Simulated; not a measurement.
# In, r2SCAN: a self-consistent calculation at fixed positions

Program: an electronic-structure code (development build), plane waves with its own PAW datasets. The cell matches entry 1538115 of the Crystallography Open Database, at 0.974 times its volume per atom.

## Input

Lengths are in Å, energies in eV and positions fractional. Keys for the starting density, mixing and convergence are left out.

```yaml
crystal:
  lattice:
    - [-1.59349215, 1.59349215, 2.44451113]
    - [1.59349215, -1.59349215, 2.44451113]
    - [1.59349215, 1.59349215, -2.44451113]
  atoms:
    - { symbol: In, position: [0.0, 0.0, 0.0] }
kpoints:
  mp_grid: { grid: [7, 7, 8], shift: [0.5, 0.5, 0.5] }
magnetization:
  spin_polarized: false
scf:
  occupations: { method: fermi_dirac, width: 0.0438 }
  lower_state_search: "off"
hamiltonian:
  pseudopotentials: { kind: paw }
  xc: r2scan
basis:
  ecutwfc: 500
```

## Result

- Free energy: -5611.8102 eV per cell, -5611.8102 eV per atom (its zero depends on the PAW datasets)
- Energy extrapolated to zero smearing: -5611.8086 eV per cell
- Valence electrons: 13
- k-points at the start of the run: 112
- Spin: not polarised

Electrons near each atom are the smooth valence density's integral over a sphere (radii in Å: In 1.40). The spheres may overlap, only waves up to 11 Å⁻¹ are summed, and the values aren't ionic charges.

| Atom | Electrons |
|---|---|
| In 1 | 11.41 |

Long-wave Fourier components of the smooth valence density, as its integral over the cell times exp(-iG·r), in electrons:

| h k l | d, Å | Re | Im |
|---|---|---|---|
| 0 1 0 | 2.670 | 6.75 | 0.00 |
| 0 1 -1 | 2.670 | 6.75 | 0.00 |
| 1 0 0 | 2.670 | 6.75 | 0.00 |
| 1 0 -1 | 2.670 | 6.75 | 0.00 |
| 1 1 -1 | 2.445 | 6.15 | 0.00 |
| 0 0 1 | 2.253 | 5.54 | 0.00 |
| 1 -1 0 | 2.253 | 5.54 | 0.00 |
| 1 1 -2 | 1.657 | 3.50 | 0.00 |
| 2 0 -1 | 1.657 | 3.50 | 0.00 |
| 0 2 -1 | 1.657 | 3.50 | 0.00 |
| 1 1 0 | 1.657 | 3.50 | 0.00 |
| 1 -1 -1 | 1.593 | 3.25 | 0.00 |
| 1 -1 1 | 1.593 | 3.25 | 0.00 |
| 1 2 -2 | 1.451 | 2.64 | 0.00 |

This state isn't known to be the ground state.
